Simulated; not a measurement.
# La2C2N6H6, r2SCAN: a self-consistent calculation at fixed positions

Program: an electronic-structure code (development build), plane waves with its own PAW datasets. The cell is a known structure type with other elements put in, at an estimated volume. It was generated, and needn't be a real material.

## Input

Lengths are in Å, energies in eV and positions fractional. Keys for the starting density, mixing and convergence are left out.

```yaml
crystal:
  lattice:
    - [2.767836, 4.794038, 0.0]
    - [-2.767847, 4.794038, 0.0]
    - [0.0, 0.0, 7.020518]
  atoms:
    - { symbol: La, position: [0.0, 0.0, 0.0] }
    - { symbol: La, position: [0.0, 0.0, 0.5] }
    - { symbol: C, position: [0.33333, 0.33334, 0.25] }
    - { symbol: C, position: [0.66667, 0.66666, 0.75] }
    - { symbol: "N", position: [0.3174, 0.0806, 0.25] }
    - { symbol: "N", position: [0.9194, 0.398, 0.75] }
    - { symbol: "N", position: [0.602, 0.3174, 0.25] }
    - { symbol: "N", position: [0.6826, 0.9194, 0.75] }
    - { symbol: "N", position: [0.0806, 0.602, 0.25] }
    - { symbol: "N", position: [0.398, 0.6826, 0.75] }
    - { symbol: H, position: [0.5294, 0.9097, 0.25] }
    - { symbol: H, position: [0.0903, 0.4391, 0.75] }
    - { symbol: H, position: [0.5609, 0.5294, 0.25] }
    - { symbol: H, position: [0.4706, 0.0903, 0.75] }
    - { symbol: H, position: [0.9097, 0.5609, 0.25] }
    - { symbol: H, position: [0.4391, 0.4706, 0.75] }
kpoints:
  mp_grid: { grid: [4, 4, 3], shift: [0.0, 0.0, 0.0] }
magnetization:
  spin_polarized: false
scf:
  occupations: { method: fermi_dirac }
  lower_state_search: "off"
hamiltonian:
  pseudopotentials: { kind: paw }
  xc: r2scan
basis:
  ecutwfc: 500
```

## Result

- Free energy: -15443.1037 eV per cell, -965.1940 eV per atom (its zero depends on the PAW datasets)
- Energy extrapolated to zero smearing: -15442.9817 eV per cell
- Valence electrons: 66
- k-points at the start of the run: 8
- Spin: not polarised

Electrons near each atom are the smooth valence density's integral over a sphere (radii in Å: La 1.40, C 1.06, N 1.02, H 0.66). The spheres may overlap, only waves up to 11 Å⁻¹ are summed, and the values aren't ionic charges.

| Atom | Electrons |
|---|---|
| La 1 | 8.21 |
| La 2 | 8.21 |
| C 3 | 4.56 |
| C 4 | 4.56 |
| N 5 | 5.22 |
| N 6 | 5.22 |
| N 7 | 5.22 |
| N 8 | 5.22 |
| N 9 | 5.22 |
| N 10 | 5.22 |
| H 11 | 0.87 |
| H 12 | 0.87 |
| H 13 | 0.87 |
| H 14 | 0.87 |
| H 15 | 0.87 |
| H 16 | 0.87 |

Long-wave Fourier components of the smooth valence density, as its integral over the cell times exp(-iG·r), in electrons:

| h k l | d, Å | Re | Im |
|---|---|---|---|
| 1 0 0 | 4.794 | 6.59 | 0.00 |
| 1 1 0 | 4.794 | 6.59 | 0.00 |
| 0 1 0 | 4.794 | 6.59 | 0.00 |
| 0 1 1 | 3.959 | -9.75 | 0.00 |
| 0 1 -1 | 3.959 | 9.75 | 0.00 |
| 1 0 1 | 3.959 | -9.75 | 0.00 |
| 1 0 -1 | 3.959 | 9.75 | 0.00 |
| 1 1 1 | 3.959 | 9.75 | 0.00 |
| 1 1 -1 | 3.959 | -9.75 | 0.00 |
| 0 0 2 | 3.510 | -21.5 | 0.00 |
| 0 1 2 | 2.832 | 12.3 | 0.00 |
| 0 1 -2 | 2.832 | 12.3 | 0.00 |
| 1 0 2 | 2.832 | 12.3 | 0.00 |
| 1 0 -2 | 2.832 | 12.3 | 0.00 |

This state isn't known to be the ground state.
